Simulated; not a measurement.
# O6B2Cl6P2, LDA: a self-consistent calculation at fixed positions

Program: an electronic-structure code (development build), plane waves with its own PAW datasets. The cell is a known structure type with other elements put in, then strained and with its atoms displaced. It was generated, and needn't be a real material.

## Input

Lengths are in Å, energies in eV and positions fractional. Keys for the starting density, mixing and convergence are left out.

```yaml
crystal:
  lattice:
    - [2.443334, 4.204893, 0.175248]
    - [-2.669911, 4.335707, 0.148167]
    - [0.066476, 0.458359, 12.399282]
  atoms:
    - { symbol: O, position: [0.539563, 0.489043, 0.24767] }
    - { symbol: O, position: [0.492288, 0.036996, 0.747308] }
    - { symbol: O, position: [0.954485, 0.525927, 0.2502] }
    - { symbol: O, position: [0.502221, 0.479228, 0.747492] }
    - { symbol: O, position: [0.534964, 0.933121, 0.252611] }
    - { symbol: O, position: [0.044932, 0.486697, 0.748571] }
    - { symbol: B, position: [0.332833, 0.338142, 0.753767] }
    - { symbol: B, position: [0.67777, 0.652813, 0.258498] }
    - { symbol: Cl, position: [0.316909, 0.341948, 0.092379] }
    - { symbol: Cl, position: [0.674455, 0.669, 0.602562] }
    - { symbol: Cl, position: [0.337226, 0.306446, 0.398191] }
    - { symbol: Cl, position: [0.65684, 0.666443, 0.909595] }
    - { symbol: Cl, position: [0.003118, 0.994704, 0.254843] }
    - { symbol: Cl, position: [0.991729, 0.011134, 0.747018] }
    - { symbol: P, position: [0.996113, 0.027557, 0.002906] }
    - { symbol: P, position: [0.985257, 0.03383, 0.497316] }
kpoints:
  mp_grid: { grid: [4, 4, 2], shift: [0.0, 0.5, 0.0] }
magnetization:
  spin_polarized: false
scf:
  occupations: { method: cold, width: 0.0994 }
  lower_state_search: "off"
hamiltonian:
  pseudopotentials: { kind: paw }
  xc: lda
basis:
  ecutwfc: 420
```

## Result

- Free energy: -11327.3164 eV per cell, -707.9573 eV per atom (its zero depends on the PAW datasets)
- Energy extrapolated to zero smearing: -11327.3179 eV per cell
- Valence electrons: 94
- k-points at the start of the run: 16
- Spin: not polarised

Electrons near each atom are the smooth valence density's integral over a sphere (radii in Å: O 0.95, B 1.15, Cl 1.28, P 1.39). The spheres may overlap, only waves up to 11 Å⁻¹ are summed, and the values aren't ionic charges.

| Atom | Electrons |
|---|---|
| O 1 | 5.67 |
| O 2 | 5.63 |
| O 3 | 5.84 |
| O 4 | 5.66 |
| O 5 | 5.74 |
| O 6 | 5.77 |
| B 7 | 6.30 |
| B 8 | 7.15 |
| Cl 9 | 5.89 |
| Cl 10 | 5.88 |
| Cl 11 | 5.89 |
| Cl 12 | 5.89 |
| Cl 13 | 5.83 |
| Cl 14 | 5.82 |
| P 15 | 3.43 |
| P 16 | 3.47 |

Long-wave Fourier components of the smooth valence density, as its integral over the cell times exp(-iG·r), in electrons:

| h k l | d, Å | Re | Im |
|---|---|---|---|
| 0 0 1 | 12.372 | -0.14 | -0.21 |
| 0 0 2 | 6.186 | -34.5 | -0.04 |
| 0 1 0 | 4.486 | -7.18 | -1.17 |
| 1 0 0 | 4.282 | -6.72 | 2.54 |
| 1 1 0 | 4.257 | -7.68 | -1.24 |
| 0 1 1 | 4.255 | -2.75 | 0.38 |
| 0 1 -1 | 4.180 | 0.00 | 0.41 |
| 0 0 3 | 4.124 | 3.33 | -0.25 |
| 1 1 1 | 4.122 | 1.55 | 0.44 |
| 1 0 1 | 4.109 | -1.50 | -1.26 |
| 1 0 -1 | 3.986 | 0.90 | -0.08 |
| 1 1 -1 | 3.935 | -0.39 | -0.59 |
| 0 1 2 | 3.680 | 5.43 | 0.18 |
| 1 1 2 | 3.637 | 4.14 | -0.81 |

This state isn't known to be the ground state.
